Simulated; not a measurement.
# K2NaVBr6, LDA: a self-consistent calculation at fixed positions

Program: an electronic-structure code (development build), plane waves with its own PAW datasets. The cell is a known structure type with other elements put in, then strained and with its atoms displaced. It was generated, and needn't be a real material.

## Input

Lengths are in Å, energies in eV and positions fractional. Keys for the starting density, mixing and convergence are left out.

```yaml
crystal:
  lattice:
    - [0.082013, 5.118039, 5.202614]
    - [5.257167, -0.021515, 5.306141]
    - [5.290038, 5.254437, -0.054385]
  atoms:
    - { symbol: K, position: [0.26266, 0.242604, 0.242731] }
    - { symbol: K, position: [0.752655, 0.750565, 0.751012] }
    - { symbol: Na, position: [0.529081, 0.495088, 0.484947] }
    - { symbol: V, position: [0.012703, 0.014987, 0.99344] }
    - { symbol: Br, position: [0.232711, 0.767994, 0.768821] }
    - { symbol: Br, position: [0.782515, 0.225096, 0.772734] }
    - { symbol: Br, position: [0.756919, 0.239965, 0.236429] }
    - { symbol: Br, position: [0.242284, 0.756323, 0.237941] }
    - { symbol: Br, position: [0.739927, 0.773178, 0.233881] }
    - { symbol: Br, position: [0.229694, 0.212351, 0.789955] }
kpoints:
  mp_grid: { grid: [3, 3, 3], shift: [0.5, 0.5, 0.5] }
magnetization:
  spin_polarized: true
  magnetic_field: -7.74
scf:
  occupations: { method: fermi_dirac, width: 0.0994 }
hamiltonian:
  pseudopotentials: { kind: paw }
  xc: lda
total_charge: -1
basis:
  ecutwfc: 420
```

## Result

- Free energy: -23490.0426 eV per cell, -2349.0043 eV per atom (its zero depends on the PAW datasets)
- Energy extrapolated to zero smearing: -23490.0401 eV per cell
- Valence electrons: 83
- k-points at the start of the run: 14
- Spin: collinear
- Total spin moment of the cell: about -3.0 μB

Electrons near each atom are the smooth valence density's integral over a sphere (radii in Å: K 1.40, Na 1.40, V 1.40, Br 1.40). The spheres may overlap, only waves up to 11 Å⁻¹ are summed, and the values aren't ionic charges. The spin moments are the program's own, from other spheres that don't overlap.

| Atom | Electrons | Spin moment, μB |
|---|---|---|
| K 1 | 7.79 | -0.01 |
| K 2 | 7.78 | -0.01 |
| Na 3 | 8.42 | 0.00 |
| V 4 | 12.70 | -2.07 |
| Br 5 | 6.17 | 0.00 |
| Br 6 | 6.23 | -0.01 |
| Br 7 | 6.19 | -0.01 |
| Br 8 | 6.18 | -0.01 |
| Br 9 | 6.14 | 0.00 |
| Br 10 | 6.32 | -0.02 |

Long-wave Fourier components of the smooth valence density, as its integral over the cell times exp(-iG·r), in electrons:

| h k l | d, Å | Re | Im |
|---|---|---|---|
| 0 0 1 | 6.133 | 8.20 | -0.54 |
| 0 1 0 | 6.080 | 7.96 | -1.11 |
| 1 1 1 | 6.048 | 6.34 | -1.06 |
| 1 0 0 | 5.923 | 5.56 | 0.55 |
| 1 1 0 | 5.280 | 15.6 | -4.34 |
| 0 1 1 | 5.231 | 15.5 | 0.20 |
| 1 0 1 | 5.194 | 15.6 | 0.83 |
| 0 1 -1 | 3.760 | 21.2 | -3.49 |
| 1 2 1 | 3.735 | 20.6 | -2.78 |
| 1 1 2 | 3.728 | 20.8 | 0.36 |
| 1 0 -1 | 3.698 | 20.4 | -6.02 |
| 2 1 1 | 3.648 | 20.4 | -4.48 |
| 1 -1 0 | 3.646 | 20.4 | -1.22 |
| 1 2 0 | 3.205 | 0.06 | -2.02 |

This state isn't known to be the ground state.
